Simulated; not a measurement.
# C8H4N2, PBEsol: a self-consistent calculation at fixed positions

Program: an electronic-structure code (development build), plane waves with its own PAW datasets. The cell is disordered. It was generated, and needn't be a real material.

## Input

Lengths are in Å, energies in eV and positions fractional. Keys for the starting density, mixing and convergence are left out.

```yaml
crystal:
  lattice:
    - [4.907289, -0.797357, 1.486592]
    - [-0.274449, 4.964222, -0.779936]
    - [-0.670124, 0.177664, 6.422515]
  atoms:
    - { symbol: C, position: [0.065317, 0.276363, 0.276504] }
    - { symbol: C, position: [0.082617, 0.799613, 0.300596] }
    - { symbol: C, position: [0.619838, 0.098592, 0.486379] }
    - { symbol: C, position: [0.798212, 0.922485, 0.049217] }
    - { symbol: C, position: [0.145865, 0.765641, 0.783953] }
    - { symbol: C, position: [0.368976, 0.58108, 0.019902] }
    - { symbol: H, position: [0.672806, 0.391457, 0.863458] }
    - { symbol: H, position: [0.699297, 0.063597, 0.78585] }
    - { symbol: C, position: [0.168771, 0.189686, 0.616579] }
    - { symbol: C, position: [0.706392, 0.450333, 0.18251] }
    - { symbol: H, position: [0.557873, 0.702415, 0.724477] }
    - { symbol: H, position: [0.874667, 0.823513, 0.605026] }
    - { symbol: "N", position: [0.392278, 0.071575, 0.034686] }
    - { symbol: "N", position: [0.387861, 0.616946, 0.454109] }
kpoints:
  mp_grid: { grid: [4, 4, 3], shift: [0.0, 0.0, 0.0] }
magnetization:
  spin_polarized: false
scf:
  occupations: { method: tetrahedron }
  lower_state_search: "off"
hamiltonian:
  pseudopotentials: { kind: paw }
  xc: pbesol
basis:
  ecutwfc: 420
```

## Result

- Free energy: -2736.1673 eV per cell, -195.4405 eV per atom (its zero depends on the PAW datasets)
- Valence electrons: 46
- k-points at the start of the run: 26
- Spin: not polarised

Electrons near each atom are the smooth valence density's integral over a sphere (radii in Å: C 1.06, H 0.66, N 1.02). The spheres may overlap, only waves up to 11 Å⁻¹ are summed, and the values aren't ionic charges.

| Atom | Electrons |
|---|---|
| C 1 | 2.90 |
| C 2 | 2.89 |
| C 3 | 2.86 |
| C 4 | 2.88 |
| C 5 | 2.89 |
| C 6 | 2.91 |
| H 7 | 0.40 |
| H 8 | 0.42 |
| C 9 | 2.86 |
| C 10 | 2.89 |
| H 11 | 0.42 |
| H 12 | 0.42 |
| N 13 | 4.13 |
| N 14 | 4.13 |

Long-wave Fourier components of the smooth valence density, as its integral over the cell times exp(-iG·r), in electrons:

| h k l | d, Å | Re | Im |
|---|---|---|---|
| 0 0 1 | 6.331 | 1.21 | -5.29 |
| 1 0 0 | 4.964 | -2.63 | -5.31 |
| 0 1 0 | 4.860 | 2.38 | 1.94 |
| 1 0 1 | 4.247 | -0.20 | 1.16 |
| 0 1 -1 | 4.013 | 3.04 | -1.81 |
| 1 -1 0 | 3.960 | -0.08 | 1.20 |
| 0 1 1 | 3.715 | 0.05 | 3.14 |
| 1 -1 1 | 3.690 | -0.08 | -4.54 |
| 1 0 -1 | 3.636 | -3.15 | 2.24 |
| 0 0 2 | 3.166 | 3.84 | -1.83 |
| 1 1 0 | 3.130 | 3.76 | 1.73 |
| 1 -1 -1 | 3.101 | -0.27 | -3.98 |
| 1 0 2 | 2.884 | -7.59 | -0.52 |
| 1 1 1 | 2.862 | -3.44 | -0.38 |

This state isn't known to be the ground state.
